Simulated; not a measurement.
# In4P4Ca2, PBE: a self-consistent calculation at fixed positions

Program: an electronic-structure code (development build), plane waves with its own PAW datasets. The cell is a known structure type with other elements put in, at an estimated volume. It was generated, and needn't be a real material.

## Input

Lengths are in Å, energies in eV and positions fractional. Keys for the starting density, mixing and convergence are left out.

```yaml
crystal:
  lattice:
    - [4.12927, 0.0, 0.0]
    - [-2.064635, 3.576056, 0.0]
    - [0.0, 0.0, 17.645109]
  atoms:
    - { symbol: In, position: [0.33333, 0.66667, 0.17198] }
    - { symbol: In, position: [0.66667, 0.33333, 0.67198] }
    - { symbol: In, position: [0.33333, 0.66667, 0.32802] }
    - { symbol: In, position: [0.66667, 0.33333, 0.82802] }
    - { symbol: P, position: [0.33333, 0.66667, 0.60362] }
    - { symbol: P, position: [0.66667, 0.33333, 0.10362] }
    - { symbol: P, position: [0.33333, 0.66667, 0.89638] }
    - { symbol: P, position: [0.66667, 0.33333, 0.39638] }
    - { symbol: Ca, position: [0.0, 0.0, 0.0] }
    - { symbol: Ca, position: [0.0, 0.0, 0.5] }
kpoints:
  mp_grid: { grid: [5, 5, 1], shift: [0.0, 0.0, 0.5] }
magnetization:
  spin_polarized: false
scf:
  occupations: { method: gaussian, width: 0.1834 }
  lower_state_search: "off"
hamiltonian:
  pseudopotentials: { kind: paw }
  xc: pbe
basis:
  ecutwfc: 420
```

## Result

- Free energy: -29053.8625 eV per cell, -2905.3863 eV per atom (its zero depends on the PAW datasets)
- Energy extrapolated to zero smearing: -29053.8625 eV per cell
- Valence electrons: 92
- k-points at the start of the run: 5
- Spin: not polarised

Electrons near each atom are the smooth valence density's integral over a sphere (radii in Å: In 1.40, P 1.39, Ca 1.40). The spheres may overlap, only waves up to 11 Å⁻¹ are summed, and the values aren't ionic charges.

| Atom | Electrons |
|---|---|
| In 1 | 11.46 |
| In 2 | 11.46 |
| In 3 | 11.46 |
| In 4 | 11.46 |
| P 5 | 4.48 |
| P 6 | 4.48 |
| P 7 | 4.48 |
| P 8 | 4.48 |
| Ca 9 | 8.40 |
| Ca 10 | 8.40 |

Long-wave Fourier components of the smooth valence density, as its integral over the cell times exp(-iG·r), in electrons:

| h k l | d, Å | Re | Im |
|---|---|---|---|
| 0 0 2 | 8.823 | -3.80 | 0.00 |
| 0 0 4 | 4.411 | -11.3 | 0.00 |
| 1 0 0 | 3.576 | -9.76 | 0.00 |
| 1 -1 0 | 3.576 | -9.76 | 0.00 |
| 0 1 0 | 3.576 | -9.76 | 0.00 |
| 0 1 1 | 3.505 | 20.9 | 0.00 |
| 0 1 -1 | 3.505 | -20.9 | 0.00 |
| 1 0 1 | 3.505 | -20.9 | 0.00 |
| 1 0 -1 | 3.505 | 20.9 | 0.00 |
| 1 -1 1 | 3.505 | 20.9 | 0.00 |
| 1 -1 -1 | 3.505 | -20.9 | 0.00 |
| 1 0 2 | 3.314 | 20.1 | 0.00 |
| 1 0 -2 | 3.314 | 20.1 | 0.00 |
| 1 -1 2 | 3.314 | 20.1 | 0.00 |

This state isn't known to be the ground state.
